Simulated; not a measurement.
# KAlS2O8, a composed functional: a self-consistent calculation at fixed positions

Program: an electronic-structure code (development build), plane waves with its own PAW datasets. The cell is strained, with displaced atoms. It was generated, and needn't be a real material.

## Input

Lengths are in Å, energies in eV and positions fractional. Keys for the starting density, mixing and convergence are left out.

```yaml
crystal:
  lattice:
    - [4.676819, 0.013261, -0.037456]
    - [-2.326925, 4.029898, 0.045551]
    - [-0.063355, 0.052389, 7.868688]
  atoms:
    - { symbol: K, position: [0.925505, 0.939266, 0.003423] }
    - { symbol: Al, position: [0.019533, 0.970159, 0.490516] }
    - { symbol: S, position: [0.319165, 0.684395, 0.229067] }
    - { symbol: S, position: [0.727225, 0.328977, 0.793673] }
    - { symbol: O, position: [0.321562, 0.678019, 0.01679] }
    - { symbol: O, position: [0.671599, 0.306755, 0.990386] }
    - { symbol: O, position: [0.292975, 0.287329, 0.317133] }
    - { symbol: O, position: [0.631608, 0.965832, 0.319678] }
    - { symbol: O, position: [0.982852, 0.671102, 0.310707] }
    - { symbol: O, position: [0.376197, 0.358758, 0.682154] }
    - { symbol: O, position: [0.989092, 0.653166, 0.648175] }
    - { symbol: O, position: [0.714375, 0.978532, 0.695642] }
kpoints:
  mp_grid: { grid: [5, 5, 3], shift: [0.0, 0.5, 0.5] }
magnetization:
  spin_polarized: false
scf:
  occupations: { method: fermi_dirac }
  lower_state_search: "off"
hamiltonian:
  pseudopotentials: { kind: paw }
  xc: { exchange: r2scan, correlation: pbe }
basis:
  ecutwfc: 500
```

## Result

- Free energy: -8433.7369 eV per cell, -702.8114 eV per atom (its zero depends on the PAW datasets)
- Energy extrapolated to zero smearing: -8433.7350 eV per cell
- Valence electrons: 72
- k-points at the start of the run: 38
- Spin: not polarised

Electrons near each atom are the smooth valence density's integral over a sphere (radii in Å: K 1.40, Al 1.40, S 1.32, O 0.95). The spheres may overlap, only waves up to 11 Å⁻¹ are summed, and the values aren't ionic charges.

| Atom | Electrons |
|---|---|
| K 1 | 7.97 |
| Al 2 | 2.46 |
| S 3 | 6.96 |
| S 4 | 6.44 |
| O 5 | 5.65 |
| O 6 | 5.74 |
| O 7 | 5.60 |
| O 8 | 5.80 |
| O 9 | 5.74 |
| O 10 | 5.50 |
| O 11 | 5.68 |
| O 12 | 5.56 |

Long-wave Fourier components of the smooth valence density, as the integral over the cell of the density times exp(-iG·r), in electrons:

| h k l | d, Å | Re | Im |
|---|---|---|---|
| 0 0 1 | 7.867 | 4.62 | -1.15 |
| 1 0 0 | 4.057 | 0.56 | 3.94 |
| 0 1 0 | 4.036 | 0.01 | 3.88 |
| 1 -1 0 | 4.036 | -1.54 | 0.51 |
| 0 0 2 | 3.934 | -8.06 | -0.57 |
| 1 -1 -1 | 3.622 | -5.69 | 0.75 |
| 1 0 -1 | 3.616 | 7.12 | 2.86 |
| 0 1 1 | 3.611 | 7.21 | -1.40 |
| 1 0 1 | 3.595 | -9.20 | 3.03 |
| 0 1 -1 | 3.572 | -4.77 | 2.21 |
| 1 -1 1 | 3.562 | 0.63 | 2.93 |
| 1 -1 -2 | 2.846 | -0.94 | -0.52 |
| 0 1 2 | 2.836 | 5.30 | 4.08 |
| 1 0 -2 | 2.834 | 4.40 | 2.61 |

This state isn't known to be the ground state.
